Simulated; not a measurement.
# CSiH4, a composed functional: a self-consistent calculation at fixed positions

Program: an electronic-structure code (development build), plane waves with its own PAW datasets. The system is an isolated atom, molecule or cluster in a periodic box.

## Input

Lengths are in Å, energies in eV and positions fractional. Keys for the starting density, mixing and convergence are left out.

```yaml
crystal:
  lattice:
    - [9.284967, 0.0, 0.0]
    - [0.0, 10.144984, 0.0]
    - [0.0, 0.0, 9.725103]
  atoms:
    - { symbol: C, position: [0.547012984, 0.419455034, 0.505015407] }
    - { symbol: Si, position: [0.468123011, 0.559506157, 0.501266222] }
    - { symbol: H, position: [0.551105342, 0.362684892, 0.597870157] }
    - { symbol: H, position: [0.603721562, 0.382393571, 0.414361021] }
    - { symbol: H, position: [0.466108758, 0.637315108, 0.378343781] }
    - { symbol: H, position: [0.396278438, 0.606285833, 0.621656219] }
kpoints:
  mp_grid: { grid: [1, 1, 1], shift: [0.0, 0.0, 0.0] }
magnetization:
  spin_polarized: false
scf:
  occupations: { method: fermi_dirac }
  lower_state_search: "off"
hamiltonian:
  pseudopotentials: { kind: paw }
  xc: { exchange: r2scan, correlation: pbe }
basis:
  ecutwfc: 500
```

## Result

- Free energy: -953.1721 eV per cell, -158.8620 eV per atom (its zero depends on the PAW datasets)
- Energy extrapolated to zero smearing: -953.1721 eV per cell
- Valence electrons: 12
- k-points at the start of the run: 1
- Spin: not polarised

Electrons near each atom are the smooth valence density's integral over a sphere (radii in Å: C 1.06, Si 1.40, H 0.66). The spheres may overlap, only waves up to 11 Å⁻¹ are summed, and the values aren't ionic charges.

| Atom | Electrons |
|---|---|
| C 1 | 4.43 |
| Si 2 | 4.45 |
| H 3 | 0.88 |
| H 4 | 0.86 |
| H 5 | 0.75 |
| H 6 | 0.76 |

Long-wave Fourier components of the smooth valence density, as its integral over the cell times exp(-iG·r), in electrons:

| h k l | d, Å | Re | Im |
|---|---|---|---|
| 0 1 0 | 10.145 | -9.42 | -0.67 |
| 0 0 1 | 9.725 | -10.4 | 0.21 |
| 1 0 0 | 9.285 | -10.4 | 0.52 |
| 0 1 1 | 7.020 | 8.42 | 0.66 |
| 0 1 -1 | 7.020 | 8.01 | 1.12 |
| 1 1 0 | 6.849 | 9.94 | 0.20 |
| 1 -1 0 | 6.849 | 6.40 | -1.06 |
| 1 0 1 | 6.716 | 9.33 | -0.76 |
| 1 0 -1 | 6.716 | 8.71 | -0.52 |
| 1 1 1 | 5.600 | -9.18 | -0.04 |
| 1 1 -1 | 5.600 | -8.06 | -0.57 |
| 1 -1 1 | 5.600 | -5.63 | 1.37 |
| 1 -1 -1 | 5.600 | -5.72 | 1.30 |
| 0 2 0 | 5.072 | 3.75 | 1.18 |

This state isn't known to be the ground state.
